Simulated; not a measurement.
# Na2V2F8, r2SCAN: a self-consistent calculation at fixed positions

Program: an electronic-structure code (development build), plane waves with its own PAW datasets. The cell is a slab in vacuum. It was generated, and needn't be a real material.

## Input

Lengths are in Å, energies in eV and positions fractional. Keys for the starting density, mixing and convergence are left out.

```yaml
crystal:
  lattice:
    - [7.94359, 0.0, 0.0]
    - [-3.266913, -6.710743, 0.0]
    - [0.0, 0.0, 19.74243405]
  atoms:
    - { symbol: Na, position: [0.31424, 0.851827, 0.56908787] }
    - { symbol: Na, position: [0.857307, 0.59018, 0.51447459] }
    - { symbol: V, position: [0.333319, 0.346468, 0.56945532] }
    - { symbol: V, position: [0.862249, 0.108533, 0.51156477] }
    - { symbol: F, position: [0.914179, 0.341757, 0.45879017] }
    - { symbol: F, position: [0.152328, 0.820468, 0.46361385] }
    - { symbol: F, position: [0.875224, 0.886433, 0.55761106] }
    - { symbol: F, position: [0.319046, 0.561149, 0.52055739] }
    - { symbol: F, position: [0.856912, 0.975153, 0.43054468] }
    - { symbol: F, position: [0.200236, 0.177024, 0.49551682] }
    - { symbol: F, position: [0.63212, 0.041254, 0.52584074] }
    - { symbol: F, position: [0.551597, 0.419246, 0.55339175] }
kpoints:
  mp_grid: { grid: [3, 3, 1], shift: [0.0, 0.0, 0.0] }
magnetization:
  spin_polarized: false
scf:
  occupations: { method: methfessel_paxton, width: 0.0988 }
  lower_state_search: "off"
hamiltonian:
  pseudopotentials: { kind: paw }
  xc: r2scan
efield:
  axis: 3
  dipole_correction: true
basis:
  ecutwfc: 500
```

## Result

- Free energy: -15290.8446 eV per cell, -1274.2370 eV per atom (its zero depends on the PAW datasets)
- Energy extrapolated to zero smearing: -15290.8481 eV per cell
- Valence electrons: 100
- k-points at the start of the run: 5
- Spin: not polarised

Electrons near each atom are the smooth valence density's integral over a sphere (radii in Å: Na 1.40, V 1.40, F 0.96). The spheres may overlap, only waves up to 11 Å⁻¹ are summed, and the values aren't ionic charges.

| Atom | Electrons |
|---|---|
| Na 1 | 8.16 |
| Na 2 | 8.21 |
| V 3 | 13.31 |
| V 4 | 13.10 |
| F 5 | 6.66 |
| F 6 | 6.62 |
| F 7 | 6.70 |
| F 8 | 6.67 |
| F 9 | 6.63 |
| F 10 | 6.64 |
| F 11 | 6.78 |
| F 12 | 6.85 |

Long-wave Fourier components of the smooth valence density, as its integral over the cell times exp(-iG·r), in electrons:

| h k l | d, Å | Re | Im |
|---|---|---|---|
| 0 0 1 | 19.742 | -95.0 | 10.8 |
| 0 0 2 | 9.871 | 81.0 | -19.3 |
| 1 0 0 | 7.142 | 10.9 | -0.14 |
| 1 0 1 | 6.716 | -5.73 | -8.95 |
| 1 0 -1 | 6.716 | -16.3 | 7.85 |
| 0 1 0 | 6.711 | 8.80 | -8.04 |
| 0 0 3 | 6.581 | -61.4 | 24.3 |
| 1 -1 0 | 6.517 | 11.1 | 8.80 |
| 0 1 1 | 6.354 | -7.09 | 4.53 |
| 0 1 -1 | 6.354 | -9.46 | 10.9 |
| 1 -1 1 | 6.189 | -8.24 | -3.91 |
| 1 -1 -1 | 6.189 | -11.3 | -13.2 |
| 1 0 2 | 5.786 | 2.41 | 17.6 |
| 1 0 -2 | 5.786 | 20.1 | -13.0 |

This state isn't known to be the ground state.
